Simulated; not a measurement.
# Al4Cu2Mg2, r2SCAN: a self-consistent calculation at fixed positions

Program: an electronic-structure code (development build), plane waves with its own PAW datasets. The cell matches entry 7222567 of the Crystallography Open Database, at 1.047 times its volume per atom.

## Input

Lengths are in Å, energies in eV and positions fractional. Keys for the starting density, mixing and convergence are left out.

```yaml
crystal:
  lattice:
    - [2.03672424, 4.7035694, 0.0]
    - [2.03672424, -4.7035694, 0.0]
    - [0.0, 0.0, -7.23329269]
  atoms:
    - { symbol: Al, position: [0.35577, 0.64423, 0.9444] }
    - { symbol: Al, position: [0.64423, 0.35577, 0.4444] }
    - { symbol: Al, position: [0.64423, 0.35577, 0.0556] }
    - { symbol: Al, position: [0.35577, 0.64423, 0.5556] }
    - { symbol: Cu, position: [0.78008, 0.21992, 0.75] }
    - { symbol: Cu, position: [0.21992, 0.78008, 0.25] }
    - { symbol: Mg, position: [0.0651, 0.9349, 0.75] }
    - { symbol: Mg, position: [0.9349, 0.0651, 0.25] }
kpoints:
  mp_grid: { grid: [5, 5, 3], shift: [0.5, 0.5, 0.0] }
magnetization:
  spin_polarized: true
scf:
  occupations: { method: gaussian, width: 0.0225 }
hamiltonian:
  pseudopotentials: { kind: paw }
  xc: r2scan
basis:
  ecutwfc: 500
```

## Result

- Free energy: -19278.2641 eV per cell, -2409.7830 eV per atom (its zero depends on the PAW datasets)
- Energy extrapolated to zero smearing: -19278.2634 eV per cell
- Valence electrons: 70
- k-points at the start of the run: 18
- Spin: collinear, with every site's spin moment under 0.01 μB

Electrons near each atom are the smooth valence density's integral over a sphere (radii in Å: Al 1.40, Cu 1.40, Mg 1.40). The spheres may overlap, only waves up to 11 Å⁻¹ are summed, and the values aren't ionic charges.

| Atom | Electrons |
|---|---|
| Al 1 | 2.09 |
| Al 2 | 2.09 |
| Al 3 | 2.09 |
| Al 4 | 2.09 |
| Cu 5 | 18.78 |
| Cu 6 | 18.78 |
| Mg 7 | 8.87 |
| Mg 8 | 8.87 |

Long-wave Fourier components of the smooth valence density, as its integral over the cell times exp(-iG·r), in electrons:

| h k l | d, Å | Re | Im |
|---|---|---|---|
| 1 -1 0 | 4.704 | -21.5 | 0.00 |
| 1 -1 1 | 3.943 | -1.98 | 0.00 |
| 1 -1 -1 | 3.943 | 1.98 | 0.00 |
| 1 0 0 | 3.738 | 17.6 | 0.00 |
| 0 1 0 | 3.738 | 17.6 | 0.00 |
| 0 0 2 | 3.617 | -43.9 | 0.00 |
| 1 0 1 | 3.321 | -23.3 | 0.00 |
| 1 0 -1 | 3.321 | 23.3 | 0.00 |
| 0 1 1 | 3.321 | 23.3 | 0.00 |
| 0 1 -1 | 3.321 | -23.3 | 0.00 |
| 1 -1 2 | 2.867 | 16.8 | 0.00 |
| 1 -1 -2 | 2.867 | 16.8 | 0.00 |
| 1 0 2 | 2.599 | -17.5 | 0.00 |
| 1 0 -2 | 2.599 | -17.5 | 0.00 |

This state isn't known to be the ground state.
